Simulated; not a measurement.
# TbPt3, PBE with spin-orbit coupling: a self-consistent calculation at fixed positions

Program: an electronic-structure code (development build), plane waves with its own PAW datasets. The cell is strained, with displaced atoms. It was generated, and needn't be a real material.

## Input

Lengths are in Å, energies in eV and positions fractional. Keys for the starting density, mixing and convergence are left out.

```yaml
crystal:
  lattice:
    - [4.059361, -0.075857, 0.077726]
    - [-0.075857, 4.035886, 0.010055]
    - [0.077726, 0.010055, 4.171528]
  atoms:
    - { symbol: Tb, position: [0.956372, 0.102073, 0.9972], spin: 6, spin_axis: [0.99964, -0.01868, 0.01914] }
    - { symbol: Pt, position: [0.019283, 0.540524, 0.51348] }
    - { symbol: Pt, position: [0.46886, 0.981442, 0.448384] }
    - { symbol: Pt, position: [0.47254, 0.461575, 0.946787] }
kpoints:
  mp_grid: { grid: [5, 5, 4], shift: [0.5, 0.0, 0.0] }
magnetization:
  noncollinear: true
  spin_orbit: true
scf:
  occupations: { method: fermi_dirac }
hamiltonian:
  pseudopotentials: { kind: paw_fr }
  xc: pbe
basis:
  ecutwfc: 420
```

## Result

- Free energy: -47629.6542 eV per cell, -11907.4136 eV per atom (its zero depends on the PAW datasets)
- Energy extrapolated to zero smearing: -47629.5531 eV per cell
- Valence electrons: 73
- k-points at the start of the run: 100
- Spin: spinor wavefunctions
- Total spin moment of the cell: about (-4.4, -2.4, 3.8) μB

Electrons near each atom are the smooth valence density's integral over a sphere (radii in Å: Tb 1.40, Pt 1.40). The spheres may overlap, only waves up to 11 Å⁻¹ are summed, and the values aren't ionic charges. The spin moments are the program's own, under a smooth weight round each atom that overlaps its neighbours', so an atom can show some of a neighbour's spin and they needn't add up to the total.

| Atom | Electrons | Spin moment (x, y, z), μB |
|---|---|---|
| Tb 1 | 17.25 | -4.05, -2.18, 3.49 |
| Pt 2 | 17.15 | -0.05, -0.03, 0.05 |
| Pt 3 | 17.08 | -0.04, -0.03, 0.04 |
| Pt 4 | 17.21 | -0.08, -0.04, 0.07 |

Long-wave Fourier components of the smooth valence density, as the integral over the cell of the density times exp(-iG·r), in electrons:

| h k l | d, Å | Re | Im |
|---|---|---|---|
| 0 0 1 | 4.169 | 0.52 | 1.52 |
| 1 0 0 | 4.055 | 0.36 | -2.76 |
| 0 1 0 | 4.034 | -1.51 | -6.70 |
| 1 0 1 | 2.964 | 0.31 | 5.61 |
| 1 -1 0 | 2.915 | -3.61 | 5.94 |
| 0 1 1 | 2.908 | 0.70 | -20.4 |
| 0 1 -1 | 2.890 | -1.54 | -5.51 |
| 1 0 -1 | 2.853 | 0.37 | 3.48 |
| 1 1 0 | 2.808 | 0.31 | 0.78 |
| 1 -1 1 | 2.415 | 30.1 | 13.5 |
| 1 -1 -1 | 2.364 | 29.3 | 3.73 |
| 1 1 1 | 2.362 | 28.6 | 3.71 |
| 1 1 -1 | 2.297 | 31.6 | -5.05 |
| 0 0 2 | 2.085 | 25.5 | 7.51 |

This state isn't known to be the ground state. An open f shell has many self-consistent states, and a run often ends in a higher one.
